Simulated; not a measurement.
# Rh3BTb, r2SCAN: a self-consistent calculation at fixed positions

Program: an electronic-structure code (development build), plane waves with its own PAW datasets. The cell is strained, with displaced atoms. It was generated, and needn't be a real material.

## Input

Lengths are in Å, energies in eV and positions fractional. Keys for the starting density, mixing and convergence are left out.

```yaml
crystal:
  lattice:
    - [4.179803, 0.030235, -0.01626]
    - [0.030235, 4.190402, -0.047194]
    - [-0.01626, -0.047194, 4.262053]
  atoms:
    - { symbol: Rh, position: [0.99225, 0.496059, 0.52598] }
    - { symbol: Rh, position: [0.50998, 0.980171, 0.484277] }
    - { symbol: Rh, position: [0.49831, 0.526126, 0.009746] }
    - { symbol: B, position: [0.476258, 0.486972, 0.507664] }
    - { symbol: Tb, position: [0.056723, 0.01499, 0.991354] }
kpoints:
  mp_grid: { grid: [4, 4, 4], shift: [0.0, 0.5, 0.5] }
magnetization:
  spin_polarized: false
scf:
  occupations: { method: fermi_dirac }
  lower_state_search: "off"
hamiltonian:
  pseudopotentials: { kind: paw }
  xc: r2scan
basis:
  ecutwfc: 500
```

## Result

- Free energy: -29357.1372 eV per cell, -5871.4274 eV per atom (its zero depends on the PAW datasets)
- Energy extrapolated to zero smearing: -29357.0744 eV per cell
- Valence electrons: 73
- k-points at the start of the run: 32
- Spin: not polarised

Electrons near each atom are the smooth valence density's integral over a sphere (radii in Å: Rh 1.40, B 1.15, Tb 1.40). The spheres may overlap, only waves up to 11 Å⁻¹ are summed, and the values aren't ionic charges.

| Atom | Electrons |
|---|---|
| Rh 1 | 16.49 |
| Rh 2 | 16.50 |
| Rh 3 | 16.47 |
| B 4 | 3.35 |
| Tb 5 | 16.91 |

Long-wave Fourier components of the smooth valence density, as its integral over the cell times exp(-iG·r), in electrons:

| h k l | d, Å | Re | Im |
|---|---|---|---|
| 0 0 1 | 4.261 | -0.81 | 0.92 |
| 0 1 0 | 4.189 | -0.97 | 2.00 |
| 1 0 0 | 4.179 | -1.86 | -3.97 |
| 0 1 -1 | 3.021 | 1.88 | 1.31 |
| 1 0 -1 | 2.995 | 1.27 | -9.11 |
| 1 1 0 | 2.980 | 0.87 | -7.78 |
| 1 0 1 | 2.973 | 1.66 | -1.13 |
| 0 1 1 | 2.955 | 2.52 | -1.85 |
| 1 -1 0 | 2.938 | 1.72 | 0.70 |
| 1 1 -1 | 2.467 | 33.8 | -4.01 |
| 1 -1 1 | 2.430 | 34.3 | -2.99 |
| 1 1 1 | 2.418 | 33.4 | -5.05 |
| 1 -1 -1 | 2.407 | 33.1 | -1.87 |
| 0 0 2 | 2.131 | 30.2 | -0.97 |

A later search on this cell and these settings reached a state 1.1 meV per atom lower, so the state above isn't the ground state.
